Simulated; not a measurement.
# DyF2, PBE +U with spin-orbit coupling: a self-consistent calculation at fixed positions

Program: an electronic-structure code (development build), plane waves with its own PAW datasets. The cell is a known structure type with other elements put in, at an estimated volume, with no exact symmetry. It was generated, and needn't be a real material.

## Input

Lengths are in Å, energies in eV and positions fractional. Keys for the starting density, mixing and convergence are left out.

```yaml
crystal:
  lattice:
    - [0.0, 2.87521067, 2.87521067]
    - [2.87521067, 0.0, 2.87521067]
    - [2.87521067, 2.87521067, 0.0]
  atoms:
    - { symbol: Dy, position: [0.036598159, 0.012665947, 0.003503303] }
    - { symbol: F, position: [0.221562718, 0.20165521, 0.307936753] }
    - { symbol: F, position: [0.725336578, 0.752983546, 0.755915299] }
kpoints:
  mp_grid: { grid: [5, 5, 5], shift: [0.0, 0.0, 0.0] }
magnetization:
  noncollinear: true
  spin_orbit: true
scf:
  occupations: { method: fermi_dirac, width: 0.0128 }
hamiltonian:
  pseudopotentials: { kind: paw_fr }
  xc: pbe
  hubbard:
    projectors: all-electron-ortho-atomic
    sites: [{ species: Dy, l: f, u: 4.4, j: 0.78 }]
basis:
  ecutwfc: 420
```

## Result

- Free energy: -12236.7413 eV per cell, -4078.9138 eV per atom (its zero depends on the PAW datasets)
- Energy extrapolated to zero smearing: -12236.7410 eV per cell
- Valence electrons: 34
- k-points at the start of the run: 63
- Spin: spinor wavefunctions, with every site's spin moment under 0.01 μB

Electrons near each atom are the smooth valence density's integral over a sphere (radii in Å: Dy 1.40, F 0.96). The spheres may overlap, only waves up to 11 Å⁻¹ are summed, and the values aren't ionic charges.

| Atom | Electrons |
|---|---|
| Dy 1 | 17.99 |
| F 2 | 6.73 |
| F 3 | 6.73 |

Eigenvalues of the Hubbard occupation matrices (spin and orbital together):

- Dy 1 4f: 0.00 0.00 0.01 0.01 0.98 0.98 0.99 0.99 1.00 1.00 1.00 1.00 1.00 1.00

Long-wave Fourier components of the smooth valence density, as its integral over the cell times exp(-iG·r), in electrons:

| h k l | d, Å | Re | Im |
|---|---|---|---|
| 0 0 1 | 3.320 | 11.9 | 0.07 |
| 0 1 0 | 3.320 | 15.6 | -0.82 |
| 1 0 0 | 3.320 | 13.5 | -3.09 |
| 1 1 1 | 3.320 | 12.9 | -4.46 |
| 0 1 1 | 2.875 | 1.61 | -0.64 |
| 1 0 1 | 2.875 | 1.40 | -2.75 |
| 1 1 0 | 2.875 | 1.75 | -7.06 |
| 1 2 1 | 2.033 | 16.0 | -1.60 |
| 2 1 1 | 2.033 | 15.5 | -2.57 |
| 0 1 -1 | 2.033 | 16.3 | 2.08 |
| 1 0 -1 | 2.033 | 16.3 | 1.03 |
| 1 1 2 | 2.033 | 16.5 | -3.86 |
| 1 -1 0 | 2.033 | 17.0 | -1.15 |
| 0 1 2 | 1.734 | 8.22 | -1.17 |

A later search on this cell and these settings reached a state 1304 meV per atom lower, so the state above isn't the ground state. An open f shell has many self-consistent states, and a run often ends in a higher one.
